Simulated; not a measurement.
# Y2Cu2O8, r2SCAN: a self-consistent calculation at fixed positions

Program: an electronic-structure code (development build), plane waves with its own PAW datasets. The cell is a known structure type with other elements put in, at an estimated volume. It was generated, and needn't be a real material.

## Input

Lengths are in Å, energies in eV and positions fractional. Keys for the starting density, mixing and convergence are left out.

```yaml
crystal:
  lattice:
    - [-3.56503486, 3.56503486, 3.14984921]
    - [3.56503486, -3.56503486, 3.14984921]
    - [3.56503486, 3.56503486, -3.14984921]
  atoms:
    - { symbol: "Y", position: [0.875, 0.125, 0.75] }
    - { symbol: "Y", position: [0.125, 0.875, 0.25] }
    - { symbol: Cu, position: [0.625, 0.375, 0.25] }
    - { symbol: Cu, position: [0.375, 0.625, 0.75] }
    - { symbol: O, position: [0.635, 0.2008, 0.4342] }
    - { symbol: O, position: [0.2008, 0.2666, 0.5658] }
    - { symbol: O, position: [0.2666, 0.2008, 0.0658] }
    - { symbol: O, position: [0.2008, 0.635, 0.9342] }
    - { symbol: O, position: [0.365, 0.7992, 0.5658] }
    - { symbol: O, position: [0.7992, 0.365, 0.0658] }
    - { symbol: O, position: [0.7334, 0.7992, 0.9342] }
    - { symbol: O, position: [0.7992, 0.7334, 0.4342] }
kpoints:
  mp_grid: { grid: [4, 4, 4], shift: [0.0, 0.0, 0.0] }
magnetization:
  spin_polarized: false
scf:
  occupations: { method: fermi_dirac, width: 0.014 }
  lower_state_search: "off"
hamiltonian:
  pseudopotentials: { kind: paw }
  xc: r2scan
basis:
  ecutwfc: 500
```

## Result

- Free energy: -25525.4883 eV per cell, -2127.1240 eV per atom (its zero depends on the PAW datasets)
- Energy extrapolated to zero smearing: -25525.4841 eV per cell
- Valence electrons: 108
- k-points at the start of the run: 13
- Spin: not polarised

Electrons near each atom are the smooth valence density's integral over a sphere (radii in Å: Y 1.40, Cu 1.40, O 0.95). The spheres may overlap, only waves up to 11 Å⁻¹ are summed, and the values aren't ionic charges.

| Atom | Electrons |
|---|---|
| Y 1 | 8.87 |
| Y 2 | 8.87 |
| Cu 3 | 20.92 |
| Cu 4 | 20.92 |
| O 5 | 5.65 |
| O 6 | 5.65 |
| O 7 | 5.65 |
| O 8 | 5.65 |
| O 9 | 5.65 |
| O 10 | 5.65 |
| O 11 | 5.65 |
| O 12 | 5.65 |

Long-wave Fourier components of the smooth valence density, as its integral over the cell times exp(-iG·r), in electrons:

| h k l | d, Å | Re | Im |
|---|---|---|---|
| 0 1 0 | 4.721 | -14.3 | 0.00 |
| 0 1 -1 | 4.721 | 14.3 | 0.00 |
| 1 0 0 | 4.721 | -14.3 | 0.00 |
| 1 0 -1 | 4.721 | -14.3 | 0.00 |
| 1 -1 1 | 3.565 | -49.0 | 0.00 |
| 1 -1 -1 | 3.565 | 49.0 | 0.00 |
| 0 1 1 | 2.845 | -22.8 | 0.00 |
| 0 1 -2 | 2.845 | 22.8 | 0.00 |
| 1 0 1 | 2.845 | 22.8 | 0.00 |
| 1 0 -2 | 2.845 | 22.8 | 0.00 |
| 1 -2 0 | 2.845 | 22.8 | 0.00 |
| 1 -2 1 | 2.845 | 22.8 | 0.00 |
| 2 -1 0 | 2.845 | 22.8 | 0.00 |
| 2 -1 -1 | 2.845 | -22.8 | 0.00 |

This state isn't known to be the ground state.
